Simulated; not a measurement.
# CeSi2Cr2C, r2SCAN: a self-consistent calculation at fixed positions

Program: an electronic-structure code (development build), plane waves with its own PAW datasets. The cell is strained, with displaced atoms. It was generated, and needn't be a real material.

## Input

Lengths are in Å, energies in eV and positions fractional. Keys for the starting density, mixing and convergence are left out.

```yaml
crystal:
  lattice:
    - [3.941468, -0.002185, 0.004068]
    - [-0.002185, 3.950728, 0.005264]
    - [0.005358, 0.006933, 5.19121]
  atoms:
    - { symbol: Ce, position: [0.977471, 0.994605, 0.017924] }
    - { symbol: Si, position: [0.546831, 0.505313, 0.22765] }
    - { symbol: Si, position: [0.506674, 0.492284, 0.798125] }
    - { symbol: Cr, position: [0.993365, 0.566847, 0.511076] }
    - { symbol: Cr, position: [0.496281, 0.999315, 0.475887] }
    - { symbol: C, position: [0.00319, 0.987317, 0.478651] }
kpoints:
  mp_grid: { grid: [5, 5, 4], shift: [0.5, 0.0, 0.5] }
magnetization:
  spin_polarized: false
scf:
  occupations: { method: fermi_dirac }
  lower_state_search: standard
hamiltonian:
  pseudopotentials: { kind: paw }
  xc: r2scan
basis:
  ecutwfc: 500
```

## Result

- Free energy: -14885.9969 eV per cell, -2480.9995 eV per atom (its zero depends on the PAW datasets)
- Energy extrapolated to zero smearing: -14885.9149 eV per cell
- Valence electrons: 52
- k-points at the start of the run: 50
- Spin: not polarised

Electrons near each atom are the smooth valence density's integral over a sphere (radii in Å: Ce 1.40, Si 1.40, Cr 1.40, C 1.06). The spheres may overlap, only waves up to 11 Å⁻¹ are summed, and the values aren't ionic charges.

| Atom | Electrons |
|---|---|
| Ce 1 | 9.52 |
| Si 2 | 4.03 |
| Si 3 | 3.78 |
| Cr 4 | 14.49 |
| Cr 5 | 14.21 |
| C 6 | 4.27 |

Long-wave Fourier components of the smooth valence density, as its integral over the cell times exp(-iG·r), in electrons:

| h k l | d, Å | Re | Im |
|---|---|---|---|
| 0 0 1 | 5.191 | -17.8 | -2.52 |
| 0 1 0 | 3.951 | 6.68 | 5.03 |
| 1 0 0 | 3.942 | 5.71 | 1.80 |
| 0 1 1 | 3.148 | 0.98 | -7.07 |
| 1 0 1 | 3.142 | 2.08 | 1.92 |
| 0 1 -1 | 3.140 | 1.23 | -1.14 |
| 1 0 -1 | 3.136 | 1.39 | -0.63 |
| 1 -1 0 | 2.792 | -9.13 | -4.38 |
| 1 1 0 | 2.789 | -9.50 | 3.63 |
| 0 0 2 | 2.596 | 20.4 | 1.33 |
| 1 1 1 | 2.460 | 16.3 | -2.28 |
| 1 -1 -1 | 2.459 | 16.3 | 4.12 |
| 1 -1 1 | 2.458 | 16.6 | 4.40 |
| 1 1 -1 | 2.453 | 17.0 | -2.56 |

This state isn't known to be the ground state.
